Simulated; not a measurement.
# Pt4Sb4Se4, a composed functional: a self-consistent calculation at fixed positions

Program: an electronic-structure code (development build), plane waves with its own PAW datasets. The cell is a known structure type with other elements put in, then strained and with its atoms displaced. It was generated, and needn't be a real material.

## Input

Lengths are in Å, energies in eV and positions fractional. Keys for the starting density, mixing and convergence are left out.

```yaml
crystal:
  lattice:
    - [6.270035, 8.7e-05, 0.051567]
    - [8.7e-05, 6.389758, 0.004093]
    - [0.051567, 0.004093, 6.455252]
  atoms:
    - { symbol: Pt, position: [0.266839, 0.746019, 0.233699] }
    - { symbol: Pt, position: [0.245848, 0.239183, 0.726441] }
    - { symbol: Pt, position: [0.731462, 0.737002, 0.754852] }
    - { symbol: Pt, position: [0.730758, 0.245963, 0.244476] }
    - { symbol: Sb, position: [0.132314, 0.112785, 0.151011] }
    - { symbol: Sb, position: [0.365813, 0.856997, 0.622007] }
    - { symbol: Sb, position: [0.628885, 0.383039, 0.870013] }
    - { symbol: Sb, position: [0.874238, 0.615182, 0.364309] }
    - { symbol: Se, position: [0.644686, 0.868704, 0.124976] }
    - { symbol: Se, position: [0.882337, 0.12032, 0.607276] }
    - { symbol: Se, position: [0.102769, 0.627664, 0.84796] }
    - { symbol: Se, position: [0.341293, 0.379145, 0.380296] }
kpoints:
  mp_grid: { grid: [3, 3, 3], shift: [0.5, 0.5, 0.5] }
magnetization:
  spin_polarized: false
scf:
  occupations: { method: fermi_dirac }
  lower_state_search: "off"
hamiltonian:
  pseudopotentials: { kind: paw }
  xc: { exchange: r2scan, correlation: pbesol }
basis:
  ecutwfc: 500
```

## Result

- Free energy: -98175.7539 eV per cell, -8181.3128 eV per atom (its zero depends on the PAW datasets)
- Energy extrapolated to zero smearing: -98175.6579 eV per cell
- Valence electrons: 196
- k-points at the start of the run: 14
- Spin: not polarised

Electrons near each atom are the smooth valence density's integral over a sphere (radii in Å: Pt 1.40, Sb 1.40, Se 1.40). The spheres may overlap, only waves up to 11 Å⁻¹ are summed, and the values aren't ionic charges.

| Atom | Electrons |
|---|---|
| Pt 1 | 17.12 |
| Pt 2 | 17.07 |
| Pt 3 | 17.22 |
| Pt 4 | 17.07 |
| Sb 5 | 13.10 |
| Sb 6 | 13.17 |
| Sb 7 | 13.14 |
| Sb 8 | 13.09 |
| Se 9 | 15.17 |
| Se 10 | 15.08 |
| Se 11 | 15.14 |
| Se 12 | 15.21 |

Long-wave Fourier components of the smooth valence density, as its integral over the cell times exp(-iG·r), in electrons:

| h k l | d, Å | Re | Im |
|---|---|---|---|
| 0 0 1 | 6.455 | -4.41 | -1.20 |
| 0 1 0 | 6.390 | -1.82 | 2.69 |
| 1 0 0 | 6.269 | 0.76 | -0.49 |
| 0 1 1 | 4.544 | -2.50 | 5.15 |
| 0 1 -1 | 4.538 | 2.68 | 11.8 |
| 1 0 1 | 4.534 | -3.20 | 10.9 |
| 1 1 0 | 4.475 | -1.55 | -0.57 |
| 1 -1 0 | 4.475 | 2.63 | 3.99 |
| 1 0 -1 | 4.461 | -2.91 | 3.11 |
| 1 1 1 | 3.699 | 0.95 | -17.5 |
| 1 -1 1 | 3.696 | -1.02 | 12.0 |
| 1 -1 -1 | 3.659 | -7.58 | -22.5 |
| 1 1 -1 | 3.656 | -3.87 | 18.2 |
| 0 0 2 | 3.227 | -50.6 | -5.85 |

This state isn't known to be the ground state.
